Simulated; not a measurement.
# Zn3Sb2, r2SCAN: a self-consistent calculation at fixed positions

Program: an electronic-structure code (development build), plane waves with its own PAW datasets. The cell is a known structure type with other elements put in, at an estimated volume, with no exact symmetry. It was generated, and needn't be a real material.

## Input

Lengths are in Å, energies in eV and positions fractional. Keys for the starting density, mixing and convergence are left out.

```yaml
crystal:
  lattice:
    - [4.57302312, -0.0007709, 0.00026662]
    - [-2.28717861, 3.96079932, 0.00045735]
    - [0.0004214, 0.00107846, 7.22975326]
  atoms:
    - { symbol: Zn, position: [0.3584, 0.705732, 0.639313] }
    - { symbol: Zn, position: [0.674737, 0.331917, 0.384994] }
    - { symbol: Sb, position: [0.298778, 0.662198, 0.223845] }
    - { symbol: Sb, position: [0.664942, 0.34961, 0.765433] }
    - { symbol: Zn, position: [0.994957, 0.012113, 0.016844] }
kpoints:
  mp_grid: { grid: [5, 5, 3], shift: [0.0, 0.0, 0.0] }
magnetization:
  spin_polarized: false
scf:
  occupations: { method: fermi_dirac, width: 0.0126 }
  lower_state_search: "off"
hamiltonian:
  pseudopotentials: { kind: paw }
  xc: r2scan
basis:
  ecutwfc: 500
```

## Result

- Free energy: -22974.4515 eV per cell, -4594.8903 eV per atom (its zero depends on the PAW datasets)
- Energy extrapolated to zero smearing: -22974.4510 eV per cell
- Valence electrons: 66
- k-points at the start of the run: 38
- Spin: not polarised

Electrons near each atom are the smooth valence density's integral over a sphere (radii in Å: Zn 1.40, Sb 1.40). The spheres may overlap, only waves up to 11 Å⁻¹ are summed, and the values aren't ionic charges.

| Atom | Electrons |
|---|---|
| Zn 1 | 11.03 |
| Zn 2 | 11.03 |
| Sb 3 | 13.07 |
| Sb 4 | 13.10 |
| Zn 5 | 10.84 |

Long-wave Fourier components of the smooth valence density, as its integral over the cell times exp(-iG·r), in electrons:

| h k l | d, Å | Re | Im |
|---|---|---|---|
| 0 0 1 | 7.230 | -0.90 | 0.13 |
| 1 -1 0 | 3.961 | -12.7 | -0.87 |
| 0 1 0 | 3.960 | -9.83 | 0.58 |
| 1 0 0 | 3.960 | -9.60 | 0.38 |
| 0 0 2 | 3.615 | -11.2 | -3.22 |
| 0 1 1 | 3.474 | 16.8 | -0.32 |
| 1 -1 -1 | 3.474 | 8.66 | 1.42 |
| 1 -1 1 | 3.474 | 20.4 | 3.04 |
| 1 0 1 | 3.473 | 7.64 | -6.70 |
| 0 1 -1 | 3.473 | 8.07 | 0.84 |
| 1 0 -1 | 3.473 | 21.8 | 2.72 |
| 0 1 2 | 2.670 | 33.6 | -5.84 |
| 1 -1 -2 | 2.670 | -0.38 | 0.75 |
| 1 0 2 | 2.670 | -2.29 | 2.34 |

This state isn't known to be the ground state.
